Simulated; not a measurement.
# PdSbMn, a composed functional: a self-consistent calculation at fixed positions

Program: an electronic-structure code (development build), plane waves with its own PAW datasets. The cell is strained, with displaced atoms. It was generated, and needn't be a real material.

## Input

Lengths are in Å, energies in eV and positions fractional. Keys for the starting density, mixing and convergence are left out.

```yaml
crystal:
  lattice:
    - [-0.109385, 3.153935, 3.152386]
    - [3.056694, -0.093652, 3.136652]
    - [2.925725, 3.007233, 0.037317]
  atoms:
    - { symbol: Pd, position: [0.539132, 0.522695, 0.48309], spin: 1.0 }
    - { symbol: Sb, position: [0.033089, 0.973304, 0.989187] }
    - { symbol: Mn, position: [0.233943, 0.317217, 0.223669], spin: 4.5 }
kpoints:
  mp_grid: { grid: [3, 3, 3], shift: [0, 0, 0] }
magnetization:
  spin_polarized: true
scf:
  occupations: { method: fermi_dirac }
hamiltonian:
  pseudopotentials: { kind: paw }
  xc:
    exchange: pbe
    correlation: pbe
    exx: { coeff: 0.17, omega: 0.144 }
basis:
  ecutwfc: 420
```

## Result

The hybrid ran on the mesh above. Its free energy and density were then corrected to a 5×5×5 mesh, by adding the change that a PBE run showed between the two meshes.

- Free energy: -17360.1626 eV per cell, -5786.7209 eV per atom (its zero depends on the PAW datasets)
- Valence electrons: 48
- k-points at the start of the run: 14
- Spin: collinear
- Total spin moment of the cell: about 3.8 μB

Electrons near each atom are the smooth valence density's integral over a sphere (radii in Å: Pd 1.40, Sb 1.40, Mn 1.40). The spheres may overlap, only waves up to 11 Å⁻¹ are summed, and the values aren't ionic charges. The spin moments are the program's own, from other spheres that don't overlap.

| Atom | Electrons | Spin moment, μB |
|---|---|---|
| Pd 1 | 17.32 | 0.06 |
| Sb 2 | 13.23 | -0.13 |
| Mn 3 | 14.45 | 3.73 |

Long-wave Fourier components of the smooth valence density, as its integral over the cell times exp(-iG·r), in electrons:

| h k l | d, Å | Re | Im |
|---|---|---|---|
| 1 0 0 | 3.682 | -1.73 | -10.3 |
| 0 1 0 | 3.659 | -7.84 | -6.84 |
| 1 1 1 | 3.511 | -0.79 | 15.0 |
| 0 0 1 | 3.455 | -1.15 | -11.7 |
| 1 1 0 | 3.125 | 10.2 | -1.59 |
| 1 0 1 | 3.120 | 10.8 | -5.78 |
| 0 1 1 | 3.039 | 10.4 | 4.33 |
| 1 -1 0 | 2.267 | 22.3 | 0.85 |
| 2 1 1 | 2.228 | 22.3 | -5.99 |
| 0 1 -1 | 2.189 | 21.4 | -5.97 |
| 1 2 1 | 2.188 | 20.9 | -6.71 |
| 1 0 -1 | 2.170 | 22.1 | -5.14 |
| 1 1 2 | 2.097 | 21.9 | -0.74 |
| 2 0 1 | 1.927 | -3.87 | 7.44 |

This state isn't known to be the ground state.
